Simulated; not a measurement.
# Ba2MnBrO2, PBE with spin-orbit coupling: a self-consistent calculation at fixed positions

Program: an electronic-structure code (development build), plane waves with its own PAW datasets. The cell is a known structure type with other elements put in, at an estimated volume. It was generated, and needn't be a real material.

## Input

Lengths are in Å, energies in eV and positions fractional. Keys for the starting density, mixing and convergence are left out.

```yaml
crystal:
  lattice:
    - [4.236576, 0.0, 0.0]
    - [-2.118288, 3.668988, 0.0]
    - [-2.118288, 1.222996, 9.703907]
  atoms:
    - { symbol: Ba, position: [0.7475, 0.2525, 0.2425] }
    - { symbol: Ba, position: [0.2525, 0.7475, 0.7575] }
    - { symbol: Mn, position: [0.5, 0.5, 0.5], spin: 4.5, spin_axis: [-0.21167, 0.12221, 0.96967] }
    - { symbol: Br, position: [0.0, 0.0, 0.0] }
    - { symbol: O, position: [0.439, 0.561, 0.317] }
    - { symbol: O, position: [0.561, 0.439, 0.683] }
kpoints:
  mp_grid: { grid: [5, 5, 2], shift: [0.5, 0.5, 0.0] }
magnetization:
  noncollinear: true
  spin_orbit: true
scf:
  occupations: { method: fermi_dirac }
hamiltonian:
  pseudopotentials: { kind: paw_fr }
  xc: pbe
basis:
  ecutwfc: 420
```

## Result

- Free energy: -19733.3204 eV per cell, -3288.8867 eV per atom (its zero depends on the PAW datasets)
- Energy extrapolated to zero smearing: -19733.3075 eV per cell
- Valence electrons: 54
- k-points at the start of the run: 26
- Spin: spinor wavefunctions
- Total spin moment of the cell: about (-0.2, 0.1, 4.0) μB

Electrons near each atom are the smooth valence density's integral over a sphere (radii in Å: Ba 1.40, Mn 1.40, Br 1.40, O 0.95). The spheres may overlap, only waves up to 11 Å⁻¹ are summed, and the values aren't ionic charges. The spin moments are the program's own, under a smooth weight round each atom that overlaps its neighbours', so an atom can show some of a neighbour's spin and they needn't add up to the total.

| Atom | Electrons | Spin moment (x, y, z), μB |
|---|---|---|
| Ba 1 | 7.43 | 0.00, 0.00, 0.01 |
| Ba 2 | 7.43 | 0.00, 0.00, 0.01 |
| Mn 3 | 15.10 | -0.15, 0.08, 3.44 |
| Br 4 | 6.13 | 0.00, 0.00, 0.00 |
| O 5 | 5.73 | -0.02, 0.01, 0.36 |
| O 6 | 5.73 | -0.02, 0.01, 0.36 |

Long-wave Fourier components of the smooth valence density, as its integral over the cell times exp(-iG·r), in electrons:

| h k l | d, Å | Re | Im |
|---|---|---|---|
| 0 0 1 | 9.704 | -11.9 | 0.00 |
| 0 0 2 | 4.852 | -2.09 | 0.00 |
| 0 1 0 | 3.640 | -17.1 | 0.00 |
| 1 0 0 | 3.640 | -17.1 | 0.00 |
| 1 -1 -1 | 3.640 | -17.1 | 0.00 |
| 0 1 1 | 3.558 | 13.2 | 0.00 |
| 1 0 -1 | 3.558 | 13.2 | 0.00 |
| 1 -1 0 | 3.558 | 13.2 | 0.00 |
| 0 1 -1 | 3.276 | 22.6 | 0.00 |
| 1 0 1 | 3.276 | 22.6 | 0.00 |
| 1 -1 -2 | 3.276 | 22.6 | 0.00 |
| 0 0 3 | 3.235 | 0.43 | 0.00 |
| 0 1 2 | 3.104 | -4.79 | 0.00 |
| 1 0 -2 | 3.104 | -4.79 | 0.00 |

This state isn't known to be the ground state.
